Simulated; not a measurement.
# Cu6S8P2, PBE: a self-consistent calculation at fixed positions

Program: an electronic-structure code (development build), plane waves with its own PAW datasets. The cell is strained, with displaced atoms. It was generated, and needn't be a real material.

## Input

Lengths are in Å, energies in eV and positions fractional. Keys for the starting density, mixing and convergence are left out.

```yaml
crystal:
  lattice:
    - [6.333236, 0.109217, 0.047896]
    - [0.125617, 7.233334, -0.020939]
    - [0.04582, -0.017416, 6.201503]
  atoms:
    - { symbol: Cu, position: [0.158944, 0.024601, 0.490123] }
    - { symbol: Cu, position: [0.836435, 0.480952, 0.969719] }
    - { symbol: S, position: [0.326611, 0.267106, 0.397666] }
    - { symbol: S, position: [0.696146, 0.238735, 0.871295] }
    - { symbol: S, position: [0.668475, 0.745532, 0.814741] }
    - { symbol: S, position: [0.333995, 0.770202, 0.36587] }
    - { symbol: P, position: [0.809856, 0.000931, 0.986069] }
    - { symbol: P, position: [0.149575, 0.516119, 0.515977] }
    - { symbol: Cu, position: [0.334539, 0.252226, 0.991271] }
    - { symbol: Cu, position: [0.653036, 0.273475, 0.461531] }
    - { symbol: Cu, position: [0.677478, 0.731161, 0.474811] }
    - { symbol: Cu, position: [0.333224, 0.766368, 0.975701] }
    - { symbol: S, position: [0.809534, 0.983538, 0.338799] }
    - { symbol: S, position: [0.161966, 0.50114, 0.865897] }
    - { symbol: S, position: [0.129137, 0.992689, 0.85024] }
    - { symbol: S, position: [0.835991, 0.481794, 0.36995] }
kpoints:
  mp_grid: { grid: [3, 3, 3], shift: [0.5, 0.0, 0.0] }
magnetization:
  spin_polarized: false
scf:
  occupations: { method: fermi_dirac }
  lower_state_search: "off"
hamiltonian:
  pseudopotentials: { kind: paw }
  xc: pbe
basis:
  ecutwfc: 420
```

## Result

- Free energy: -48481.0505 eV per cell, -3030.0657 eV per atom (its zero depends on the PAW datasets)
- Energy extrapolated to zero smearing: -48481.0192 eV per cell
- Valence electrons: 172
- k-points at the start of the run: 14
- Spin: not polarised

Electrons near each atom are the smooth valence density's integral over a sphere (radii in Å: Cu 1.40, S 1.32, P 1.39). The spheres may overlap, only waves up to 11 Å⁻¹ are summed, and the values aren't ionic charges.

| Atom | Electrons |
|---|---|
| Cu 1 | 18.89 |
| Cu 2 | 18.97 |
| S 3 | 5.61 |
| S 4 | 5.75 |
| S 5 | 5.49 |
| S 6 | 5.36 |
| P 7 | 5.06 |
| P 8 | 4.69 |
| Cu 9 | 18.53 |
| Cu 10 | 19.07 |
| Cu 11 | 19.21 |
| Cu 12 | 18.71 |
| S 13 | 5.48 |
| S 14 | 5.59 |
| S 15 | 5.53 |
| S 16 | 5.76 |

Long-wave Fourier components of the smooth valence density, as the integral over the cell of the density times exp(-iG·r), in electrons:

| h k l | d, Å | Re | Im |
|---|---|---|---|
| 0 1 0 | 7.230 | -2.89 | -4.30 |
| 1 0 0 | 6.330 | -11.8 | 1.87 |
| 0 0 1 | 6.201 | -1.42 | 0.95 |
| 1 1 0 | 4.846 | 0.04 | -27.8 |
| 0 1 -1 | 4.721 | -17.3 | 2.56 |
| 0 1 1 | 4.693 | -23.6 | -4.08 |
| 1 -1 0 | 4.683 | 2.39 | -26.3 |
| 1 0 1 | 4.463 | 5.66 | -18.6 |
| 1 0 -1 | 4.396 | -4.28 | -26.6 |
| 1 1 1 | 3.833 | -6.57 | 0.57 |
| 1 1 -1 | 3.805 | -13.1 | 3.89 |
| 1 -1 1 | 3.764 | -23.7 | 2.66 |
| 1 -1 -1 | 3.710 | -21.4 | 6.89 |
| 0 2 0 | 3.615 | -26.6 | 5.63 |

This state isn't known to be the ground state.
